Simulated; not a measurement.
# Tb2Bi2, PBE +U: a self-consistent calculation at fixed positions

Program: an electronic-structure code (development build), plane waves with its own PAW datasets. The cell matches entry 9008734 of the Crystallography Open Database, at 0.969 times its volume per atom.

## Input

Lengths are in Å, energies in eV and positions fractional. Keys for the starting density, mixing and convergence are left out.

```yaml
crystal:
  lattice:
    - [3.10753006, 3.10753006, 6.21506012]
    - [-3.10753006, 3.10753006, 0.0]
    - [3.10753006, 3.10753006, 0.0]
  atoms:
    - { symbol: Tb, position: [0.0, 0.0, 0.0] }
    - { symbol: Tb, position: [0.5, 0.5, 0.0] }
    - { symbol: Bi, position: [0.0, 0.5, 0.5] }
    - { symbol: Bi, position: [0.5, 0.0, 0.5] }
kpoints:
  mp_grid: { grid: [3, 4, 5], shift: [0.5, 0.0, 0.5] }
magnetization:
  spin_polarized: true
scf:
  occupations: { method: cold, width: 0.0173 }
hamiltonian:
  pseudopotentials: { kind: paw }
  xc: pbe
  hubbard:
    projectors: all-electron-ortho-atomic
    sites: [{ species: Tb, l: f, u: 3.98, j: 0.77 }]
basis:
  ecutwfc: 420
```

## Result

- Free energy: -44683.4754 eV per cell, -11170.8688 eV per atom (its zero depends on the PAW datasets)
- Energy extrapolated to zero smearing: -44683.4754 eV per cell
- Valence electrons: 68
- k-points at the start of the run: 24
- Spin: collinear
- Total spin moment of the cell: about 11.9 μB

Electrons near each atom are the smooth valence density's integral over a sphere (radii in Å: Tb 1.40, Bi 1.40). The spheres may overlap, only waves up to 11 Å⁻¹ are summed, and the values aren't ionic charges. The spin moments are the program's own, from other spheres that don't overlap.

| Atom | Electrons | Spin moment, μB |
|---|---|---|
| Tb 1 | 16.72 | 5.97 |
| Tb 2 | 16.72 | 5.97 |
| Bi 3 | 13.13 | -0.05 |
| Bi 4 | 13.13 | -0.05 |

Long-wave Fourier components of the smooth valence density, as its integral over the cell times exp(-iG·r), in electrons:

| h k l | d, Å | Re | Im |
|---|---|---|---|
| 0 0 1 | 3.588 | 7.05 | 0.00 |
| 1 1 0 | 3.588 | 7.03 | 0.00 |
| 1 -1 0 | 3.588 | 7.03 | 0.00 |
| 2 0 1 | 3.588 | 7.05 | 0.00 |
| 1 1 1 | 3.107 | 40.0 | 0.00 |
| 1 -1 1 | 3.107 | 40.0 | 0.00 |
| 2 0 0 | 3.107 | 40.0 | 0.00 |
| 3 1 1 | 2.197 | 27.3 | 0.00 |
| 3 -1 1 | 2.197 | 27.3 | 0.00 |
| 0 2 0 | 2.197 | 27.3 | 0.00 |
| 1 1 -1 | 2.197 | 27.4 | 0.00 |
| 1 -1 -1 | 2.197 | 27.4 | 0.00 |
| 2 0 2 | 2.197 | 27.4 | 0.00 |
| 4 0 1 | 1.874 | 6.44 | 0.00 |

This state isn't known to be the ground state. An open f shell has many self-consistent states, and a run often ends in a higher one.
